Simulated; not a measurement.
# Ce4As4Pd4, PBE: a self-consistent calculation at fixed positions

Program: an electronic-structure code (development build), plane waves with its own PAW datasets. The cell is a known structure type with other elements put in, at an estimated volume. It was generated, and needn't be a real material.

## Input

Lengths are in Å, energies in eV and positions fractional. Keys for the starting density, mixing and convergence are left out.

```yaml
crystal:
  lattice:
    - [7.604472, 0.0, 0.0]
    - [0.0, 4.347763, 0.0]
    - [0.0, 0.0, 7.433109]
  atoms:
    - { symbol: Ce, position: [0.9982, 0.25, 0.7278] }
    - { symbol: Ce, position: [0.5018, 0.75, 0.2278] }
    - { symbol: Ce, position: [0.4982, 0.25, 0.7722] }
    - { symbol: Ce, position: [0.0018, 0.75, 0.2722] }
    - { symbol: As, position: [0.2361, 0.25, 0.0875] }
    - { symbol: As, position: [0.2639, 0.75, 0.5875] }
    - { symbol: As, position: [0.7361, 0.25, 0.4125] }
    - { symbol: As, position: [0.7639, 0.75, 0.9125] }
    - { symbol: Pd, position: [0.2788, 0.25, 0.4242] }
    - { symbol: Pd, position: [0.2212, 0.75, 0.9242] }
    - { symbol: Pd, position: [0.7788, 0.25, 0.0758] }
    - { symbol: Pd, position: [0.7212, 0.75, 0.5758] }
kpoints:
  mp_grid: { grid: [3, 4, 3], shift: [0.0, 0.0, 0.0] }
magnetization:
  spin_polarized: false
scf:
  occupations: { method: cold, width: 0.0147 }
  lower_state_search: "off"
hamiltonian:
  pseudopotentials: { kind: paw }
  xc: pbe
basis:
  ecutwfc: 420
```

## Result

- Free energy: -73631.1250 eV per cell, -6135.9271 eV per atom (its zero depends on the PAW datasets)
- Energy extrapolated to zero smearing: -73631.1247 eV per cell
- Valence electrons: 180
- k-points at the start of the run: 12
- Spin: not polarised

Electrons near each atom are the smooth valence density's integral over a sphere (radii in Å: Ce 1.40, As 1.40, Pd 1.40). The spheres may overlap, only waves up to 11 Å⁻¹ are summed, and the values aren't ionic charges.

| Atom | Electrons |
|---|---|
| Ce 1 | 9.35 |
| Ce 2 | 9.35 |
| Ce 3 | 9.35 |
| Ce 4 | 9.35 |
| As 5 | 14.34 |
| As 6 | 14.34 |
| As 7 | 14.34 |
| As 8 | 14.34 |
| Pd 9 | 17.50 |
| Pd 10 | 17.50 |
| Pd 11 | 17.50 |
| Pd 12 | 17.50 |

Long-wave Fourier components of the smooth valence density, as the integral over the cell of the density times exp(-iG·r), in electrons:

| h k l | d, Å | Re | Im |
|---|---|---|---|
| 1 0 1 | 5.316 | 9.03 | 0.00 |
| 1 0 -1 | 5.316 | 9.03 | 0.00 |
| 2 0 0 | 3.802 | -70.6 | 0.00 |
| 0 1 1 | 3.753 | -24.0 | 0.00 |
| 0 1 -1 | 3.753 | 24.0 | 0.00 |
| 0 0 2 | 3.717 | 28.1 | 0.00 |
| 2 0 1 | 3.385 | 3.76 | 0.00 |
| 2 0 -1 | 3.385 | -3.76 | 0.00 |
| 1 1 1 | 3.365 | 7.51 | 0.00 |
| 1 1 -1 | 3.365 | 7.51 | 0.00 |
| 1 -1 1 | 3.365 | -7.51 | 0.00 |
| 1 -1 -1 | 3.365 | -7.51 | 0.00 |
| 1 0 2 | 3.339 | 2.21 | 0.00 |
| 1 0 -2 | 3.339 | -2.21 | 0.00 |

This state isn't known to be the ground state. Spin polarisation was switched off, and a magnetic state may lie much lower.
